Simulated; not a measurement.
# Si8Na2Ni2, LDA: a self-consistent calculation at fixed positions

Program: an electronic-structure code (development build), plane waves with its own PAW datasets. The cell is a known structure type with other elements put in, at an estimated volume. It was generated, and needn't be a real material.

## Input

Lengths are in Å, energies in eV and positions fractional. Keys for the starting density, mixing and convergence are left out.

```yaml
crystal:
  lattice:
    - [3.995201, 3.672994, 0.0]
    - [3.995201, -3.672994, 0.0]
    - [0.0, 0.0, -8.015087]
  atoms:
    - { symbol: Si, position: [0.1744, 0.1998, 0.75] }
    - { symbol: Si, position: [0.8256, 0.8002, 0.25] }
    - { symbol: Si, position: [0.1998, 0.1744, 0.25] }
    - { symbol: Si, position: [0.8002, 0.8256, 0.75] }
    - { symbol: Si, position: [0.6911, 0.3089, 0.572] }
    - { symbol: Si, position: [0.3089, 0.6911, 0.072] }
    - { symbol: Si, position: [0.3089, 0.6911, 0.428] }
    - { symbol: Si, position: [0.6911, 0.3089, 0.928] }
    - { symbol: Na, position: [0.3534, 0.6466, 0.75] }
    - { symbol: Na, position: [0.6466, 0.3534, 0.25] }
    - { symbol: Ni, position: [0.839, 0.161, 0.75] }
    - { symbol: Ni, position: [0.161, 0.839, 0.25] }
kpoints:
  mp_grid: { grid: [4, 4, 3], shift: [0.0, 0.0, 0.5] }
magnetization:
  spin_polarized: false
scf:
  occupations: { method: gaussian, width: 0.0526 }
  lower_state_search: "off"
hamiltonian:
  pseudopotentials: { kind: paw }
  xc: lda
basis:
  ecutwfc: 420
```

## Result

- Free energy: -19330.8564 eV per cell, -1610.9047 eV per atom (its zero depends on the PAW datasets)
- Energy extrapolated to zero smearing: -19330.8543 eV per cell
- Valence electrons: 86
- k-points at the start of the run: 14
- Spin: not polarised

Electrons near each atom are the smooth valence density's integral over a sphere (radii in Å: Si 1.40, Na 1.40, Ni 1.38). The spheres may overlap, only waves up to 11 Å⁻¹ are summed, and the values aren't ionic charges.

| Atom | Electrons |
|---|---|
| Si 1 | 3.76 |
| Si 2 | 3.76 |
| Si 3 | 3.76 |
| Si 4 | 3.76 |
| Si 5 | 4.11 |
| Si 6 | 4.11 |
| Si 7 | 4.11 |
| Si 8 | 4.11 |
| Na 9 | 8.65 |
| Na 10 | 8.65 |
| Ni 11 | 19.67 |
| Ni 12 | 19.67 |

Long-wave Fourier components of the smooth valence density, as its integral over the cell times exp(-iG·r), in electrons:

| h k l | d, Å | Re | Im |
|---|---|---|---|
| 0 1 0 | 5.408 | 8.02 | 0.00 |
| 1 0 0 | 5.408 | 8.02 | 0.00 |
| 0 1 1 | 4.483 | 18.6 | 0.00 |
| 0 1 -1 | 4.483 | -18.6 | 0.00 |
| 1 0 1 | 4.483 | -18.6 | 0.00 |
| 1 0 -1 | 4.483 | 18.6 | 0.00 |
| 0 0 2 | 4.008 | -48.2 | 0.00 |
| 1 1 0 | 3.995 | 47.7 | 0.00 |
| 1 -1 0 | 3.673 | -15.2 | 0.00 |
| 1 -1 1 | 3.339 | -38.6 | 0.00 |
| 1 -1 -1 | 3.339 | 38.6 | 0.00 |
| 0 1 2 | 3.220 | -9.76 | 0.00 |
| 0 1 -2 | 3.220 | -9.76 | 0.00 |
| 1 0 2 | 3.220 | -9.76 | 0.00 |

This state isn't known to be the ground state.
